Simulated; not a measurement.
# Sr2Fe4As4, PBE: a self-consistent calculation at fixed positions

Program: an electronic-structure code (development build), plane waves with its own PAW datasets. The cell is strained, with displaced atoms. It was generated, and needn't be a real material.

## Input

Lengths are in Å, energies in eV and positions fractional. Keys for the starting density, mixing and convergence are left out.

```yaml
crystal:
  lattice:
    - [-5.709492, -0.015996, 0.079252]
    - [-0.079439, 2.742671, 6.144662]
    - [0.015822, 5.54466, -0.026616]
  atoms:
    - { symbol: Sr, position: [0.001791, 0.967225, 0.015486] }
    - { symbol: Sr, position: [0.501124, 0.98095, 0.512713] }
    - { symbol: Fe, position: [0.247408, 0.514575, 0.501865] }
    - { symbol: Fe, position: [0.766365, 0.497418, 0.0547] }
    - { symbol: Fe, position: [0.266732, 0.492668, 0.988503] }
    - { symbol: Fe, position: [0.756403, 0.49382, 0.508597] }
    - { symbol: As, position: [0.960352, 0.728888, 0.643102] }
    - { symbol: As, position: [0.478258, 0.718476, 0.151246] }
    - { symbol: As, position: [0.99556, 0.246581, 0.384193] }
    - { symbol: As, position: [0.485939, 0.259564, 0.901638] }
kpoints:
  mp_grid: { grid: [3, 3, 4], shift: [0.0, 0.5, 0.0] }
magnetization:
  spin_polarized: false
scf:
  occupations: { method: fermi_dirac }
  lower_state_search: "off"
hamiltonian:
  pseudopotentials: { kind: paw }
  xc: pbe
basis:
  ecutwfc: 420
```

## Result

- Free energy: -44438.2715 eV per cell, -4443.8272 eV per atom (its zero depends on the PAW datasets)
- Energy extrapolated to zero smearing: -44438.0644 eV per cell
- Valence electrons: 144
- k-points at the start of the run: 19
- Spin: not polarised

Electrons near each atom are the smooth valence density's integral over a sphere (radii in Å: Sr 1.40, Fe 1.40, As 1.40). The spheres may overlap, only waves up to 11 Å⁻¹ are summed, and the values aren't ionic charges.

| Atom | Electrons |
|---|---|
| Sr 1 | 8.06 |
| Sr 2 | 8.07 |
| Fe 3 | 15.68 |
| Fe 4 | 15.78 |
| Fe 5 | 15.81 |
| Fe 6 | 15.72 |
| As 7 | 14.29 |
| As 8 | 14.36 |
| As 9 | 14.21 |
| As 10 | 14.25 |

Long-wave Fourier components of the smooth valence density, as its integral over the cell times exp(-iG·r), in electrons:

| h k l | d, Å | Re | Im |
|---|---|---|---|
| 0 1 0 | 6.156 | -47.9 | 2.09 |
| 1 0 0 | 5.708 | 0.55 | 0.62 |
| 0 0 1 | 5.074 | -0.50 | -4.44 |
| 0 1 1 | 5.038 | -1.34 | 0.32 |
| 1 1 0 | 4.245 | 0.27 | 0.33 |
| 1 -1 0 | 4.128 | 1.66 | -0.46 |
| 1 0 -1 | 3.824 | -22.7 | -6.73 |
| 1 1 1 | 3.789 | -21.5 | -0.02 |
| 1 -1 -1 | 3.765 | -12.2 | -6.46 |
| 1 0 1 | 3.761 | -18.6 | -2.36 |
| 0 1 -1 | 3.314 | 0.20 | -4.61 |
| 0 2 1 | 3.284 | -2.90 | 2.75 |
| 0 2 0 | 3.078 | 15.2 | -2.63 |
| 1 1 -1 | 2.898 | 42.0 | 12.6 |

This state isn't known to be the ground state.
